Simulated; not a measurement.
# O4Na4Cu4, PBE: a self-consistent calculation at fixed positions

Program: an electronic-structure code (development build), plane waves with its own PAW datasets. The cell is strained, with displaced atoms. It was generated, and needn't be a real material.

## Input

Lengths are in Å, energies in eV and positions fractional. Keys for the starting density, mixing and convergence are left out.

```yaml
crystal:
  lattice:
    - [-0.030543, -0.01173, 4.546637]
    - [4.416994, -4.550807, 2.255453]
    - [4.457187, 4.560457, -2.313464]
  atoms:
    - { symbol: O, position: [0.741402, 0.171196, 0.174936] }
    - { symbol: O, position: [0.055995, 0.184665, 0.818275] }
    - { symbol: O, position: [0.744068, 0.816255, 0.820579] }
    - { symbol: O, position: [0.425222, 0.823849, 0.176887] }
    - { symbol: Na, position: [0.246031, 0.187253, 0.185019] }
    - { symbol: Na, position: [0.576334, 0.181756, 0.815948] }
    - { symbol: Na, position: [0.24425, 0.821332, 0.819945] }
    - { symbol: Na, position: [0.910446, 0.818565, 0.171962] }
    - { symbol: Cu, position: [0.908996, 0.188779, 0.506025] }
    - { symbol: Cu, position: [0.899723, 0.501537, 0.789204] }
    - { symbol: Cu, position: [0.600187, 0.790101, 0.499662] }
    - { symbol: Cu, position: [0.586632, 0.506741, 0.204176] }
kpoints:
  mp_grid: { grid: [5, 3, 3], shift: [0.5, 0.5, 0.0] }
magnetization:
  spin_polarized: true
scf:
  occupations: { method: fermi_dirac }
hamiltonian:
  pseudopotentials: { kind: paw }
  xc: pbe
basis:
  ecutwfc: 420
```

## Result

- Free energy: -34715.6753 eV per cell, -2892.9729 eV per atom (its zero depends on the PAW datasets)
- Energy extrapolated to zero smearing: -34715.6748 eV per cell
- Valence electrons: 136
- k-points at the start of the run: 23
- Spin: collinear, with every site's spin moment under 0.01 μB

Electrons near each atom are the smooth valence density's integral over a sphere (radii in Å: O 0.95, Na 1.40, Cu 1.40). The spheres may overlap, only waves up to 11 Å⁻¹ are summed, and the values aren't ionic charges.

| Atom | Electrons |
|---|---|
| O 1 | 5.55 |
| O 2 | 5.58 |
| O 3 | 5.59 |
| O 4 | 5.57 |
| Na 5 | 8.51 |
| Na 6 | 8.54 |
| Na 7 | 8.56 |
| Na 8 | 8.59 |
| Cu 9 | 18.44 |
| Cu 10 | 18.53 |
| Cu 11 | 18.46 |
| Cu 12 | 18.40 |

Long-wave Fourier components of the smooth valence density, as the integral over the cell of the density times exp(-iG·r), in electrons:

| h k l | d, Å | Re | Im |
|---|---|---|---|
| 0 0 1 | 6.360 | -2.06 | 1.12 |
| 0 1 0 | 6.346 | -0.80 | 1.54 |
| 0 1 -1 | 4.550 | -10.7 | 0.28 |
| 0 1 1 | 4.437 | -8.56 | 0.07 |
| 1 1 -1 | 4.075 | -1.37 | 36.3 |
| 1 0 -1 | 4.068 | 0.80 | -37.5 |
| 1 0 0 | 4.059 | -0.33 | 35.2 |
| 1 1 0 | 4.025 | 0.42 | -35.0 |
| 0 0 2 | 3.180 | -24.8 | -2.84 |
| 0 2 0 | 3.173 | -23.6 | -4.36 |
| 1 1 -2 | 3.041 | 1.51 | 4.37 |
| 1 -1 0 | 3.024 | 3.87 | 8.66 |
| 1 0 -2 | 3.021 | -0.24 | -4.69 |
| 1 2 -1 | 3.020 | -4.35 | 3.82 |

This state isn't known to be the ground state.
